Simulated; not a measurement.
# Ge2Ag2La2, r2SCAN: a self-consistent calculation at fixed positions

Program: an electronic-structure code (development build), plane waves with its own PAW datasets. The cell is a known structure type with other elements put in, at an estimated volume, with no exact symmetry. It was generated, and needn't be a real material.

## Input

Lengths are in Å, energies in eV and positions fractional. Keys for the starting density, mixing and convergence are left out.

```yaml
crystal:
  lattice:
    - [2.29946277, 3.99344448, 0.00044808]
    - [-2.29471494, 3.9907034, 0.0018429]
    - [-0.00241539, 0.00229199, 7.991215]
  atoms:
    - { symbol: Ge, position: [0.34108, 0.371945, 0.462892] }
    - { symbol: Ge, position: [0.68031, 0.627638, 0.93041] }
    - { symbol: Ag, position: [0.343856, 0.337552, 0.988518] }
    - { symbol: Ag, position: [0.708124, 0.650476, 0.522866] }
    - { symbol: La, position: [0.986373, 0.998262, 0.234317] }
    - { symbol: La, position: [0.924673, 0.996799, 0.751512] }
kpoints:
  mp_grid: { grid: [5, 5, 3], shift: [0.0, 0.0, 0.5] }
magnetization:
  spin_polarized: false
scf:
  occupations: { method: gaussian, width: 0.2505 }
  lower_state_search: "off"
hamiltonian:
  pseudopotentials: { kind: paw }
  xc: r2scan
basis:
  ecutwfc: 500
```

## Result

- Free energy: -36346.5105 eV per cell, -6057.7517 eV per atom (its zero depends on the PAW datasets)
- Energy extrapolated to zero smearing: -36346.5014 eV per cell
- Valence electrons: 88
- k-points at the start of the run: 38
- Spin: not polarised

Electrons near each atom are the smooth valence density's integral over a sphere (radii in Å: Ge 1.40, Ag 1.40, La 1.40). The spheres may overlap, only waves up to 11 Å⁻¹ are summed, and the values aren't ionic charges.

| Atom | Electrons |
|---|---|
| Ge 1 | 12.96 |
| Ge 2 | 13.06 |
| Ag 3 | 18.22 |
| Ag 4 | 18.20 |
| La 5 | 8.12 |
| La 6 | 8.23 |

Long-wave Fourier components of the smooth valence density, as the integral over the cell of the density times exp(-iG·r), in electrons:

| h k l | d, Å | Re | Im |
|---|---|---|---|
| 0 0 1 | 7.991 | 0.22 | 6.46 |
| 0 0 2 | 3.996 | 34.6 | 10.6 |
| 1 1 0 | 3.992 | -11.2 | 5.85 |
| 1 0 0 | 3.984 | -12.0 | 5.98 |
| 0 1 0 | 3.980 | -20.4 | -0.47 |
| 1 1 1 | 3.572 | 7.84 | 1.24 |
| 1 1 -1 | 3.570 | -2.96 | 7.85 |
| 1 0 -1 | 3.566 | 7.14 | -5.50 |
| 1 0 1 | 3.565 | -11.4 | -9.72 |
| 0 1 1 | 3.564 | -4.05 | -12.0 |
| 0 1 -1 | 3.561 | 7.74 | -5.82 |
| 1 1 2 | 2.825 | -24.5 | -0.36 |
| 1 1 -2 | 2.823 | -21.3 | 5.12 |
| 1 0 -2 | 2.822 | -25.1 | 3.83 |

This state isn't known to be the ground state.
